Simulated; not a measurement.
# BaO3Cr, a composed functional: a self-consistent calculation at fixed positions

Program: an electronic-structure code (development build), plane waves with its own PAW datasets. The cell is a known structure type with other elements put in, at an estimated volume. It was generated, and needn't be a real material.

## Input

Lengths are in Å, energies in eV and positions fractional. Keys for the starting density, mixing and convergence are left out.

```yaml
crystal:
  lattice:
    - [4.01600067, 0.0, 0.0]
    - [0.0, 4.01600067, 0.0]
    - [0.0, 0.0, 4.01600067]
  atoms:
    - { symbol: Ba, position: [0.0, 0.0, 0.0] }
    - { symbol: O, position: [0.5, 0.5, 0.0] }
    - { symbol: O, position: [0.0, 0.5, 0.5] }
    - { symbol: O, position: [0.5, 0.0, 0.5] }
    - { symbol: Cr, position: [0.5, 0.5, 0.5], spin: 3.0 }
kpoints:
  mp_grid: { grid: [3, 3, 3], shift: [0, 0, 0] }
magnetization:
  spin_polarized: true
scf:
  occupations: { method: gaussian, width: 0.2316 }
hamiltonian:
  pseudopotentials: { kind: paw }
  xc: { exchange: pbesol, correlation: pbesol, exx: { coeff: 0.146 } }
basis:
  ecutwfc: 420
```

## Result

The hybrid ran on the mesh above. Its free energy and density were then corrected to a 5×5×5 mesh, by adding the change that a PBEsol run showed between the two meshes.

- Free energy: -10921.9435 eV per cell, -2184.3887 eV per atom (its zero depends on the PAW datasets)
- Valence electrons: 42
- Spin: collinear
- Total spin moment of the cell: about 2.0 μB

Electrons near each atom are the smooth valence density's integral over a sphere (radii in Å: Ba 1.40, O 0.95, Cr 1.40). The spheres may overlap, only waves up to 11 Å⁻¹ are summed, and the values aren't ionic charges. The spin moments are the program's own, from other spheres that don't overlap.

| Atom | Electrons | Spin moment, μB |
|---|---|---|
| Ba 1 | 7.41 | 0.00 |
| O 2 | 5.64 | -0.03 |
| O 3 | 5.64 | -0.03 |
| O 4 | 5.64 | -0.03 |
| Cr 5 | 13.77 | 1.81 |

Long-wave Fourier components of the smooth valence density, as the integral over the cell of the density times exp(-iG·r), in electrons:

| h k l | d, Å | Re | Im |
|---|---|---|---|
| 0 0 1 | 4.016 | -10.5 | 0.00 |
| 0 1 0 | 4.016 | -10.5 | 0.00 |
| 1 0 0 | 4.016 | -10.5 | 0.00 |
| 0 1 1 | 2.840 | 7.57 | 0.00 |
| 0 1 -1 | 2.840 | 7.51 | 0.00 |
| 1 0 1 | 2.840 | 7.51 | 0.00 |
| 1 0 -1 | 2.840 | 7.57 | 0.00 |
| 1 1 0 | 2.840 | 7.51 | 0.00 |
| 1 -1 0 | 2.840 | 7.57 | 0.00 |
| 1 1 1 | 2.319 | 5.10 | 0.00 |
| 1 1 -1 | 2.319 | 5.10 | 0.00 |
| 1 -1 1 | 2.319 | 5.10 | 0.00 |
| 1 -1 -1 | 2.319 | 5.11 | 0.00 |
| 0 0 2 | 2.008 | 16.5 | 0.00 |

This state isn't known to be the ground state. The atoms' spin moments are those before the correction to the finer mesh. A hybrid can settle in a wrong state on a partly filled d or f shell, so these values are doubtful.
